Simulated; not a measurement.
# Ge4Rh4Lu4, PBE: a self-consistent calculation at fixed positions

Program: an electronic-structure code (development build), plane waves with its own PAW datasets. The cell matches entry 1521569 of the Crystallography Open Database, at 1.030 times its volume per atom.

## Input

Lengths are in Å, energies in eV and positions fractional. Keys for the starting density, mixing and convergence are left out.

```yaml
crystal:
  lattice:
    - [6.802289, 0.0, 0.0]
    - [0.0, 4.257489, 0.0]
    - [0.0, 0.0, 7.566738]
  atoms:
    - { symbol: Ge, position: [0.788, 0.25, 0.607] }
    - { symbol: Ge, position: [0.712, 0.75, 0.107] }
    - { symbol: Ge, position: [0.288, 0.25, 0.893] }
    - { symbol: Ge, position: [0.212, 0.75, 0.393] }
    - { symbol: Rh, position: [0.155, 0.25, 0.561] }
    - { symbol: Rh, position: [0.345, 0.75, 0.061] }
    - { symbol: Rh, position: [0.655, 0.25, 0.939] }
    - { symbol: Rh, position: [0.845, 0.75, 0.439] }
    - { symbol: Lu, position: [0.506, 0.25, 0.301] }
    - { symbol: Lu, position: [0.994, 0.75, 0.801] }
    - { symbol: Lu, position: [0.006, 0.25, 0.199] }
    - { symbol: Lu, position: [0.494, 0.75, 0.699] }
kpoints:
  mp_grid: { grid: [3, 4, 3], shift: [0.5, 0.0, 0.0] }
magnetization:
  spin_polarized: false
scf:
  occupations: { method: fermi_dirac }
  lower_state_search: "off"
hamiltonian:
  pseudopotentials: { kind: paw }
  xc: pbe
basis:
  ecutwfc: 420
```

## Result

- Free energy: -101732.6475 eV per cell, -8477.7206 eV per atom (its zero depends on the PAW datasets)
- Energy extrapolated to zero smearing: -101732.5628 eV per cell
- Valence electrons: 224
- k-points at the start of the run: 12
- Spin: not polarised

Electrons near each atom are the smooth valence density's integral over a sphere (radii in Å: Ge 1.40, Rh 1.40, Lu 1.40). The spheres may overlap, only waves up to 11 Å⁻¹ are summed, and the values aren't ionic charges.

| Atom | Electrons |
|---|---|
| Ge 1 | 13.25 |
| Ge 2 | 13.25 |
| Ge 3 | 13.25 |
| Ge 4 | 13.25 |
| Rh 5 | 16.41 |
| Rh 6 | 16.41 |
| Rh 7 | 16.41 |
| Rh 8 | 16.41 |
| Lu 9 | 22.90 |
| Lu 10 | 22.90 |
| Lu 11 | 22.90 |
| Lu 12 | 22.90 |

Long-wave Fourier components of the smooth valence density, as its integral over the cell times exp(-iG·r), in electrons:

| h k l | d, Å | Re | Im |
|---|---|---|---|
| 1 0 1 | 5.059 | -11.9 | 0.00 |
| 1 0 -1 | 5.059 | -11.9 | 0.00 |
| 0 0 2 | 3.783 | -15.8 | 0.00 |
| 0 1 1 | 3.711 | -27.1 | 0.00 |
| 0 1 -1 | 3.711 | 27.1 | 0.00 |
| 2 0 0 | 3.401 | 19.0 | 0.00 |
| 1 0 2 | 3.306 | 10.5 | 0.00 |
| 1 0 -2 | 3.306 | -10.5 | 0.00 |
| 1 1 1 | 3.257 | 3.57 | 0.00 |
| 1 1 -1 | 3.257 | 3.57 | 0.00 |
| 1 -1 1 | 3.257 | -3.57 | 0.00 |
| 1 -1 -1 | 3.257 | -3.57 | 0.00 |
| 2 0 1 | 3.102 | -0.99 | 0.00 |
| 2 0 -1 | 3.102 | 0.99 | 0.00 |

This state isn't known to be the ground state.
